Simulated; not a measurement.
# Pb2O6Tl4, r2SCAN: a self-consistent calculation at fixed positions

Program: an electronic-structure code (development build), plane waves with its own PAW datasets. The cell is a known structure type with other elements put in, then strained and with its atoms displaced. It was generated, and needn't be a real material.

## Input

Lengths are in Å, energies in eV and positions fractional. Keys for the starting density, mixing and convergence are left out.

```yaml
crystal:
  lattice:
    - [5.012861, 3.47376, 0.008011]
    - [4.935122, -3.361333, 0.011888]
    - [-0.011036, 0.00311, -5.612927]
  atoms:
    - { symbol: Pb, position: [0.08883, 0.914456, 0.724131] }
    - { symbol: Pb, position: [0.902642, 0.090725, 0.254993] }
    - { symbol: O, position: [0.116434, 0.126671, 0.998161] }
    - { symbol: O, position: [0.852597, 0.89616, 0.491643] }
    - { symbol: O, position: [0.879519, 0.879489, 0.02239] }
    - { symbol: O, position: [0.120947, 0.09963, 0.486704] }
    - { symbol: O, position: [0.397942, 0.591558, 0.800414] }
    - { symbol: O, position: [0.61034, 0.387299, 0.302591] }
    - { symbol: Tl, position: [0.483155, 0.1876, 0.750892] }
    - { symbol: Tl, position: [0.532098, 0.788399, 0.260118] }
    - { symbol: Tl, position: [0.795573, 0.532759, 0.751879] }
    - { symbol: Tl, position: [0.197228, 0.474833, 0.250892] }
kpoints:
  mp_grid: { grid: [3, 3, 3], shift: [0.0, 0.0, 0.0] }
magnetization:
  spin_polarized: false
scf:
  occupations: { method: tetrahedron }
  lower_state_search: "off"
hamiltonian:
  pseudopotentials: { kind: paw }
  xc: r2scan
basis:
  ecutwfc: 500
```

## Result

- Free energy: -73074.3623 eV per cell, -6089.5302 eV per atom (its zero depends on the PAW datasets)
- Valence electrons: 116
- k-points at the start of the run: 14
- Spin: not polarised

Electrons near each atom are the smooth valence density's integral over a sphere (radii in Å: Pb 1.40, O 0.95, Tl 1.40). The spheres may overlap, only waves up to 11 Å⁻¹ are summed, and the values aren't ionic charges.

| Atom | Electrons |
|---|---|
| Pb 1 | 12.93 |
| Pb 2 | 13.44 |
| O 3 | 5.78 |
| O 4 | 5.92 |
| O 5 | 5.84 |
| O 6 | 6.03 |
| O 7 | 5.60 |
| O 8 | 5.68 |
| Tl 9 | 11.27 |
| Tl 10 | 11.29 |
| Tl 11 | 11.26 |
| Tl 12 | 11.24 |

Long-wave Fourier components of the smooth valence density, as its integral over the cell times exp(-iG·r), in electrons:

| h k l | d, Å | Re | Im |
|---|---|---|---|
| 1 0 0 | 5.693 | 11.2 | 2.59 |
| 0 0 1 | 5.613 | -2.77 | -1.60 |
| 0 1 0 | 5.574 | 12.9 | 0.05 |
| 1 1 0 | 4.973 | 15.2 | 0.52 |
| 1 0 -1 | 3.999 | -2.99 | -0.49 |
| 1 0 1 | 3.994 | 2.49 | -3.42 |
| 0 1 -1 | 3.961 | -0.94 | 0.63 |
| 0 1 1 | 3.949 | -4.39 | 0.46 |
| 1 1 -1 | 3.730 | -2.74 | 1.02 |
| 1 1 1 | 3.715 | -1.22 | -0.39 |
| 1 -1 0 | 3.417 | 24.0 | 1.28 |
| 2 1 0 | 3.010 | 10.9 | -0.72 |
| 1 2 0 | 2.957 | 12.6 | -0.46 |
| 1 -1 1 | 2.920 | 31.2 | 1.78 |

This state isn't known to be the ground state.
